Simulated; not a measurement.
# Fe, a composed functional: a self-consistent calculation at fixed positions

Program: an electronic-structure code (development build), plane waves with its own PAW datasets. The system is an isolated atom, molecule or cluster in a periodic box.

## Input

Lengths are in Å, energies in eV and positions fractional. Keys for the starting density, mixing and convergence are left out.

```yaml
crystal:
  lattice:
    - [8.285952, 0.0, 0.0]
    - [0.0, 10.229814, 0.0]
    - [0.0, 0.0, 8.825476]
  atoms:
    - { symbol: Fe, position: [0.672764, 0.563064, 0.670407] }
kpoints:
  mp_grid: { grid: [1, 1, 1], shift: [0.0, 0.0, 0.0] }
magnetization:
  spin_polarized: false
scf:
  occupations: { method: fermi_dirac }
  lower_state_search: "off"
hamiltonian:
  pseudopotentials: { kind: paw }
  xc: { exchange: { b88: 0.11, pbe: 0.89 }, correlation: lda }
basis:
  ecutwfc: 420
```

## Result

- Free energy: -4503.0227 eV per cell, -4503.0227 eV per atom (its zero depends on the PAW datasets)
- Energy extrapolated to zero smearing: -4502.6419 eV per cell
- Valence electrons: 16
- k-points at the start of the run: 1
- Spin: not polarised

Electrons near each atom are the smooth valence density's integral over a sphere (radii in Å: Fe 1.40). The spheres may overlap, only waves up to 11 Å⁻¹ are summed, and the values aren't ionic charges.

| Atom | Electrons |
|---|---|
| Fe 1 | 14.79 |

Long-wave Fourier components of the smooth valence density, as its integral over the cell times exp(-iG·r), in electrons:

| h k l | d, Å | Re | Im |
|---|---|---|---|
| 0 1 0 | 10.230 | -14.2 | 5.94 |
| 0 0 1 | 8.825 | -7.29 | 13.3 |
| 1 0 0 | 8.286 | -7.04 | 13.4 |
| 0 1 1 | 6.682 | 1.52 | -14.6 |
| 0 1 -1 | 6.682 | 11.5 | 9.17 |
| 1 1 0 | 6.439 | 1.30 | -14.5 |
| 1 -1 0 | 6.439 | 11.3 | -9.29 |
| 1 0 1 | 6.041 | -7.97 | -12.0 |
| 1 0 -1 | 6.041 | 14.4 | -0.21 |
| 1 1 1 | 5.202 | 11.6 | 7.77 |
| 1 1 -1 | 5.202 | -12.8 | 5.59 |
| 1 -1 1 | 5.202 | 2.63 | 13.7 |
| 1 -1 -1 | 5.202 | -13.0 | -5.21 |
| 0 2 0 | 5.115 | 9.79 | -9.93 |

This state isn't known to be the ground state.
